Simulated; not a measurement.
# TmPd3, PBE +U: a self-consistent calculation at fixed positions

Program: an electronic-structure code (development build), plane waves with its own PAW datasets. The cell is a crystal's, with a point defect. It was generated, and needn't be a real material.

## Input

Lengths are in Å, energies in eV and positions fractional. Keys for the starting density, mixing and convergence are left out.

```yaml
crystal:
  lattice:
    - [4.06756, -0.010662, 0.004322]
    - [-0.010662, 4.050654, 0.021212]
    - [0.004322, 0.021212, 4.042872]
  atoms:
    - { symbol: Tm, position: [0.999098, 0.495994, 0.472559], spin: 2.0 }
    - { symbol: Pd, position: [0.518051, 0.983886, 0.530073], spin: 1.0 }
    - { symbol: Pd, position: [0.483665, 0.497185, 0.022823], spin: 1.0 }
    - { symbol: Pd, position: [0.006018, 0.004139, 0.02031], spin: 1.0 }
kpoints:
  mp_grid: { grid: [5, 5, 5], shift: [0.5, 0.0, 0.5] }
magnetization:
  spin_polarized: true
scf:
  occupations: { method: fermi_dirac }
hamiltonian:
  pseudopotentials: { kind: paw }
  xc: pbe
  hubbard: { projectors: atomic, sites: [{ species: Tm, l: f, u_eff: 3.2 }] }
basis:
  ecutwfc: 420
```

## Result

- Free energy: -33832.2854 eV per cell, -8458.0714 eV per atom (its zero depends on the PAW datasets)
- Energy extrapolated to zero smearing: -33832.2354 eV per cell
- Valence electrons: 77
- k-points at the start of the run: 63
- Spin: collinear
- Total spin moment of the cell: about 1.8 μB

Electrons near each atom are the smooth valence density's integral over a sphere (radii in Å: Tm 1.40, Pd 1.40). The spheres may overlap, only waves up to 11 Å⁻¹ are summed, and the values aren't ionic charges. The spin moments are the program's own, from other spheres that don't overlap.

| Atom | Electrons | Spin moment, μB |
|---|---|---|
| Tm 1 | 21.02 | 1.77 |
| Pd 2 | 17.37 | 0.01 |
| Pd 3 | 17.40 | 0.02 |
| Pd 4 | 17.40 | 0.01 |

Eigenvalues of the Hubbard occupation matrices (spin up; spin down):

- Tm 1 4f: 1.00 1.00 1.00 1.00 1.00 1.00 1.00; 0.03 0.24 1.00 1.00 1.00 1.00 1.00

Long-wave Fourier components of the smooth valence density, as its integral over the cell times exp(-iG·r), in electrons:

| h k l | d, Å | Re | Im |
|---|---|---|---|
| 1 0 0 | 4.067 | 4.22 | -0.28 |
| 0 1 0 | 4.050 | -4.13 | 0.35 |
| 0 0 1 | 4.043 | -3.81 | -4.31 |
| 1 -1 0 | 2.878 | -3.78 | 3.54 |
| 0 1 1 | 2.877 | 3.70 | 3.68 |
| 1 0 1 | 2.870 | -4.41 | -7.46 |
| 1 0 -1 | 2.864 | -3.51 | 1.64 |
| 1 1 0 | 2.863 | -4.09 | 0.31 |
| 0 1 -1 | 2.846 | 4.39 | -6.09 |
| 1 -1 -1 | 2.351 | 40.2 | 0.39 |
| 1 1 1 | 2.346 | 40.1 | -1.12 |
| 1 -1 1 | 2.338 | 39.5 | -3.39 |
| 1 1 -1 | 2.326 | 39.7 | 2.69 |
| 2 0 0 | 2.034 | 34.1 | -0.60 |

This state isn't known to be the ground state. An open f shell has many self-consistent states, and a run often ends in a higher one.
